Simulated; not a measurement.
# Ge2Ag2La2, BLYP with spin-orbit coupling: a self-consistent calculation at fixed positions

Program: an electronic-structure code (development build), plane waves with its own PAW datasets. The cell is strained, with displaced atoms. It was generated, and needn't be a real material.

## Input

Lengths are in Å, energies in eV and positions fractional. Keys for the starting density, mixing and convergence are left out.

```yaml
crystal:
  lattice:
    - [2.317637, 4.011161, -0.002409]
    - [-2.327534, 4.016875, -0.003688]
    - [0.002215, -0.006098, 8.02876]
  atoms:
    - { symbol: Ge, position: [0.278643, 0.37256, 0.461621] }
    - { symbol: Ge, position: [0.662096, 0.643598, 0.979526] }
    - { symbol: Ag, position: [0.329123, 0.3497, 0.01313] }
    - { symbol: Ag, position: [0.625684, 0.702393, 0.537363] }
    - { symbol: La, position: [0.966798, 0.005754, 0.239687] }
    - { symbol: La, position: [0.976851, 0.045536, 0.754994] }
kpoints:
  mp_grid: { grid: [5, 5, 3], shift: [0.5, 0.0, 0.5] }
magnetization:
  noncollinear: true
  spin_orbit: true
scf:
  occupations: { method: cold, width: 0.013 }
hamiltonian:
  pseudopotentials: { kind: paw_fr }
  xc: blyp
basis:
  ecutwfc: 420
```

## Result

- Free energy: -36379.1234 eV per cell, -6063.1872 eV per atom (its zero depends on the PAW datasets)
- Energy extrapolated to zero smearing: -36379.1234 eV per cell
- Valence electrons: 88
- k-points at the start of the run: 38
- Spin: spinor wavefunctions, with every site's spin moment under 0.01 μB

Electrons near each atom are the smooth valence density's integral over a sphere (radii in Å: Ge 1.40, Ag 1.40, La 1.40). The spheres may overlap, only waves up to 11 Å⁻¹ are summed, and the values aren't ionic charges.

| Atom | Electrons |
|---|---|
| Ge 1 | 12.96 |
| Ge 2 | 13.06 |
| Ag 3 | 18.22 |
| Ag 4 | 18.14 |
| La 5 | 8.16 |
| La 6 | 8.17 |

Long-wave Fourier components of the smooth valence density, as the integral over the cell of the density times exp(-iG·r), in electrons:

| h k l | d, Å | Re | Im |
|---|---|---|---|
| 0 0 1 | 8.029 | 1.56 | 1.24 |
| 0 1 0 | 4.025 | -16.4 | 1.05 |
| 1 0 0 | 4.016 | -13.9 | -1.91 |
| 0 0 2 | 4.014 | 37.1 | -1.54 |
| 1 1 0 | 4.014 | -12.2 | -0.97 |
| 0 1 -1 | 3.600 | 2.71 | -9.34 |
| 0 1 1 | 3.596 | -8.85 | -8.45 |
| 1 1 -1 | 3.592 | -5.76 | 6.45 |
| 1 0 -1 | 3.592 | 6.55 | -0.81 |
| 1 0 1 | 3.592 | -7.07 | -4.76 |
| 1 1 1 | 3.588 | 12.3 | 6.48 |
| 0 1 -2 | 2.844 | -33.6 | 4.99 |
| 1 1 -2 | 2.841 | -21.1 | -0.50 |
| 0 1 2 | 2.841 | -23.7 | 0.90 |

This state isn't known to be the ground state.
